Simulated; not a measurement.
# As4H12, r2SCAN: a self-consistent calculation at fixed positions

Program: an electronic-structure code (development build), plane waves with its own PAW datasets. The cell matches entry 1010133 of the Crystallography Open Database, at 0.980 times its volume per atom.

## Input

Lengths are in Å, energies in eV and positions fractional. Keys for the starting density, mixing and convergence are left out.

```yaml
crystal:
  lattice:
    - [6.35645465, 0.0, 0.0]
    - [0.0, 6.35645465, 0.0]
    - [0.0, 0.0, 6.35645465]
  atoms:
    - { symbol: As, position: [0.25, 0.25, 0.25] }
    - { symbol: As, position: [0.25, 0.75, 0.75] }
    - { symbol: As, position: [0.75, 0.75, 0.25] }
    - { symbol: As, position: [0.75, 0.25, 0.75] }
    - { symbol: H, position: [0.184, 0.5, 0.0] }
    - { symbol: H, position: [0.0, 0.684, 0.5] }
    - { symbol: H, position: [0.816, 0.5, 0.0] }
    - { symbol: H, position: [0.0, 0.316, 0.5] }
    - { symbol: H, position: [0.0, 0.184, 0.5] }
    - { symbol: H, position: [0.5, 0.0, 0.684] }
    - { symbol: H, position: [0.0, 0.816, 0.5] }
    - { symbol: H, position: [0.5, 0.0, 0.316] }
    - { symbol: H, position: [0.316, 0.5, 0.0] }
    - { symbol: H, position: [0.5, 0.0, 0.184] }
    - { symbol: H, position: [0.684, 0.5, 0.0] }
    - { symbol: H, position: [0.5, 0.0, 0.816] }
kpoints:
  mp_grid: { grid: [3, 3, 3], shift: [0.0, 0.0, 0.0] }
magnetization:
  spin_polarized: false
scf:
  occupations: { method: tetrahedron }
  lower_state_search: "off"
hamiltonian:
  pseudopotentials: { kind: paw }
  xc: r2scan
basis:
  ecutwfc: 500
```

## Result

- Free energy: -19633.8832 eV per cell, -1227.1177 eV per atom (its zero depends on the PAW datasets)
- Valence electrons: 72
- k-points at the start of the run: 4
- Spin: not polarised

Electrons near each atom are the smooth valence density's integral over a sphere (radii in Å: As 1.40, H 0.66). The spheres may overlap, only waves up to 11 Å⁻¹ are summed, and the values aren't ionic charges.

| Atom | Electrons |
|---|---|
| As 1 | 13.56 |
| As 2 | 13.56 |
| As 3 | 13.56 |
| As 4 | 13.56 |
| H 5 | 0.69 |
| H 6 | 0.69 |
| H 7 | 0.69 |
| H 8 | 0.69 |
| H 9 | 0.69 |
| H 10 | 0.69 |
| H 11 | 0.69 |
| H 12 | 0.69 |
| H 13 | 0.69 |
| H 14 | 0.69 |
| H 15 | 0.69 |
| H 16 | 0.69 |

Long-wave Fourier components of the smooth valence density, as its integral over the cell times exp(-iG·r), in electrons:

| h k l | d, Å | Re | Im |
|---|---|---|---|
| 0 1 1 | 4.495 | -2.88 | 0.00 |
| 0 1 -1 | 4.495 | -2.88 | 0.00 |
| 1 0 1 | 4.495 | -2.88 | 0.00 |
| 1 0 -1 | 4.495 | -2.88 | 0.00 |
| 1 1 0 | 4.495 | -2.88 | 0.00 |
| 1 -1 0 | 4.495 | -2.88 | 0.00 |
| 1 1 1 | 3.670 | 0.00 | 44.7 |
| 1 1 -1 | 3.670 | 0.00 | -44.7 |
| 1 -1 1 | 3.670 | 0.00 | -44.7 |
| 1 -1 -1 | 3.670 | 0.00 | 44.7 |
| 0 0 2 | 3.178 | -38.0 | 0.00 |
| 0 2 0 | 3.178 | -38.0 | 0.00 |
| 2 0 0 | 3.178 | -38.0 | 0.00 |
| 0 1 2 | 2.843 | -4.14 | 0.00 |

This state isn't known to be the ground state.
